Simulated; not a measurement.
# RhZr, PBE with spin-orbit coupling: a self-consistent calculation at fixed positions

Program: an electronic-structure code (development build), plane waves with its own PAW datasets. The cell matches entry 1523941 of the Crystallography Open Database, at 1.046 times its volume per atom.

## Input

Lengths are in Å, energies in eV and positions fractional. Keys for the starting density, mixing and convergence are left out.

```yaml
crystal:
  lattice:
    - [3.30463839, 0.0, 0.0]
    - [0.0, 3.30463839, 0.0]
    - [0.0, 0.0, 3.30463839]
  atoms:
    - { symbol: Rh, position: [0.0, 0.0, 0.0], spin: 1, spin_axis: [0.0, 0.0, 1.0] }
    - { symbol: Zr, position: [0.5, 0.5, 0.5] }
kpoints:
  mp_grid: { grid: [5, 5, 5], shift: [0.0, 0.0, 0.0] }
magnetization:
  noncollinear: true
  spin_orbit: true
scf:
  occupations: { method: fermi_dirac }
hamiltonian:
  pseudopotentials: { kind: paw_fr }
  xc: pbe
basis:
  ecutwfc: 420
```

## Result

- Free energy: -10590.9066 eV per cell, -5295.4533 eV per atom (its zero depends on the PAW datasets)
- Energy extrapolated to zero smearing: -10590.8578 eV per cell
- Valence electrons: 29
- k-points at the start of the run: 18
- Spin: spinor wavefunctions, with every site's spin moment under 0.01 μB

Electrons near each atom are the smooth valence density's integral over a sphere (radii in Å: Rh 1.40, Zr 1.40). The spheres may overlap, only waves up to 11 Å⁻¹ are summed, and the values aren't ionic charges.

| Atom | Electrons |
|---|---|
| Rh 1 | 16.32 |
| Zr 2 | 10.07 |

Long-wave Fourier components of the smooth valence density, as its integral over the cell times exp(-iG·r), in electrons:

| h k l | d, Å | Re | Im |
|---|---|---|---|
| 0 0 1 | 3.305 | 5.01 | 0.00 |
| 0 1 0 | 3.305 | 5.01 | 0.00 |
| 1 0 0 | 3.305 | 5.01 | 0.00 |
| 0 1 1 | 2.337 | 12.4 | 0.00 |
| 0 1 -1 | 2.337 | 12.4 | 0.00 |
| 1 0 1 | 2.337 | 12.4 | 0.00 |
| 1 0 -1 | 2.337 | 12.4 | 0.00 |
| 1 1 0 | 2.337 | 12.4 | 0.00 |
| 1 -1 0 | 2.337 | 12.4 | 0.00 |
| 1 1 1 | 1.908 | 3.22 | 0.00 |
| 1 1 -1 | 1.908 | 3.22 | 0.00 |
| 1 -1 1 | 1.908 | 3.22 | 0.00 |
| 1 -1 -1 | 1.908 | 3.22 | 0.00 |
| 0 0 2 | 1.652 | 6.67 | 0.00 |

This state isn't known to be the ground state.
